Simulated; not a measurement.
# Ru2Sc2, LDA with spin-orbit coupling: a self-consistent calculation at fixed positions

Program: an electronic-structure code (development build), plane waves with its own PAW datasets. The cell is a crystal's, with a point defect. It was generated, and needn't be a real material.

## Input

Lengths are in Å, energies in eV and positions fractional. Keys for the starting density, mixing and convergence are left out.

```yaml
crystal:
  lattice:
    - [6.748939, -0.078796, 0.207859]
    - [-0.039398, 3.27667, 0.093083]
    - [0.10393, 0.093083, 3.152879]
  atoms:
    - { symbol: Ru, position: [0.256448, 0.503856, 0.537987], spin: 2, spin_axis: [0.03293, 0.02949, 0.99902] }
    - { symbol: Sc, position: [0.754716, 0.498541, 0.485447] }
    - { symbol: Sc, position: [0.989569, 0.015934, 0.007695] }
    - { symbol: Ru, position: [0.485945, 0.003924, 0.015609], spin: 2, spin_axis: [0.03293, 0.02949, 0.99902] }
kpoints:
  mp_grid: { grid: [3, 6, 6], shift: [0.0, 0.0, 0.0] }
magnetization:
  noncollinear: true
  spin_orbit: true
scf:
  occupations: { method: fermi_dirac }
hamiltonian:
  pseudopotentials: { kind: paw_fr }
  xc: lda
basis:
  ecutwfc: 420
```

## Result

- Free energy: -15696.5510 eV per cell, -3924.1377 eV per atom (its zero depends on the PAW datasets)
- Energy extrapolated to zero smearing: -15696.4269 eV per cell
- Valence electrons: 54
- k-points at the start of the run: 108
- Spin: spinor wavefunctions, with every site's spin moment under 0.01 μB

Electrons near each atom are the smooth valence density's integral over a sphere (radii in Å: Ru 1.40, Sc 1.40). The spheres may overlap, only waves up to 11 Å⁻¹ are summed, and the values aren't ionic charges.

| Atom | Electrons |
|---|---|
| Ru 1 | 14.97 |
| Sc 2 | 9.87 |
| Sc 3 | 9.89 |
| Ru 4 | 14.96 |

Long-wave Fourier components of the smooth valence density, as its integral over the cell times exp(-iG·r), in electrons:

| h k l | d, Å | Re | Im |
|---|---|---|---|
| 1 0 0 | 6.737 | -4.96 | -5.33 |
| 2 0 0 | 3.368 | -0.17 | 3.89 |
| 0 1 0 | 3.272 | -0.03 | -0.76 |
| 0 0 1 | 3.144 | 0.26 | 0.52 |
| 1 -1 0 | 2.974 | -3.36 | 3.23 |
| 1 0 1 | 2.923 | -0.22 | 3.06 |
| 1 1 0 | 2.913 | -2.70 | 2.36 |
| 1 0 -1 | 2.781 | -5.37 | 1.87 |
| 2 -1 0 | 2.379 | 24.6 | 1.88 |
| 2 0 1 | 2.377 | 24.5 | -1.16 |
| 0 1 1 | 2.337 | 24.0 | -3.01 |
| 2 1 0 | 2.316 | 23.9 | 0.24 |
| 3 0 0 | 2.246 | -1.41 | 1.08 |
| 1 1 1 | 2.228 | -4.47 | -1.96 |

This state isn't known to be the ground state.
